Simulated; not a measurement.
# Mn10F2, r2SCAN: a self-consistent calculation at fixed positions

Program: an electronic-structure code (development build), plane waves with its own PAW datasets. The cell is a known structure type with other elements put in, then strained and with its atoms displaced. It was generated, and needn't be a real material.

## Input

Lengths are in Å, energies in eV and positions fractional. Keys for the starting density, mixing and convergence are left out.

```yaml
crystal:
  lattice:
    - [4.910958, 0.146369, 0.031271]
    - [-2.32872, 4.109542, 0.06956]
    - [0.051652, 0.162491, 8.618309]
  atoms:
    - { symbol: Mn, position: [0.363715, 0.697997, 0.644502] }
    - { symbol: Mn, position: [0.67207, 0.331969, 0.143593] }
    - { symbol: Mn, position: [0.186682, 0.842105, 0.952169] }
    - { symbol: Mn, position: [0.32269, 0.155225, 0.455418] }
    - { symbol: Mn, position: [0.186603, 0.373414, 0.947298] }
    - { symbol: Mn, position: [0.835839, 0.172101, 0.457001] }
    - { symbol: Mn, position: [0.679182, 0.79026, 0.951665] }
    - { symbol: Mn, position: [0.821834, 0.65587, 0.477802] }
    - { symbol: Mn, position: [0.978165, 0.997988, 0.196256] }
    - { symbol: Mn, position: [0.967584, 0.038042, 0.66728] }
    - { symbol: F, position: [0.341188, 0.642141, 0.251744] }
    - { symbol: F, position: [0.645677, 0.362122, 0.758781] }
kpoints:
  mp_grid: { grid: [4, 4, 2], shift: [0.0, 0.0, 0.5] }
magnetization:
  spin_polarized: false
scf:
  occupations: { method: fermi_dirac }
  lower_state_search: "off"
hamiltonian:
  pseudopotentials: { kind: paw }
  xc: r2scan
total_charge: 1
basis:
  ecutwfc: 500
```

## Result

- Free energy: -40648.4022 eV per cell, -3387.3668 eV per atom (its zero depends on the PAW datasets)
- Energy extrapolated to zero smearing: -40647.9983 eV per cell
- Valence electrons: 163
- k-points at the start of the run: 16
- Spin: not polarised

Electrons near each atom are the smooth valence density's integral over a sphere (radii in Å: Mn 1.40, F 0.96). The spheres may overlap, only waves up to 11 Å⁻¹ are summed, and the values aren't ionic charges.

| Atom | Electrons |
|---|---|
| Mn 1 | 14.01 |
| Mn 2 | 13.92 |
| Mn 3 | 14.48 |
| Mn 4 | 14.45 |
| Mn 5 | 14.51 |
| Mn 6 | 14.85 |
| Mn 7 | 14.45 |
| Mn 8 | 14.56 |
| Mn 9 | 14.21 |
| Mn 10 | 14.66 |
| F 11 | 6.55 |
| F 12 | 6.57 |

Long-wave Fourier components of the smooth valence density, as its integral over the cell times exp(-iG·r), in electrons:

| h k l | d, Å | Re | Im |
|---|---|---|---|
| 0 0 1 | 8.613 | -2.86 | 2.34 |
| 1 0 0 | 4.343 | 13.9 | 4.47 |
| 0 0 2 | 4.306 | 28.9 | -3.61 |
| 0 1 0 | 4.175 | 13.2 | 0.97 |
| 1 -1 0 | 4.122 | 20.1 | 5.13 |
| 1 0 1 | 3.925 | 6.76 | -11.8 |
| 1 0 -1 | 3.833 | -12.3 | -6.26 |
| 0 1 1 | 3.815 | -19.8 | 7.96 |
| 1 -1 -1 | 3.733 | 10.5 | 2.94 |
| 1 -1 1 | 3.704 | -12.0 | 3.97 |
| 0 1 -1 | 3.701 | 5.02 | 11.8 |
| 1 0 2 | 3.104 | 11.5 | -1.66 |
| 0 1 2 | 3.057 | 0.38 | 0.09 |
| 1 0 -2 | 3.014 | -3.45 | -0.50 |

This state isn't known to be the ground state.
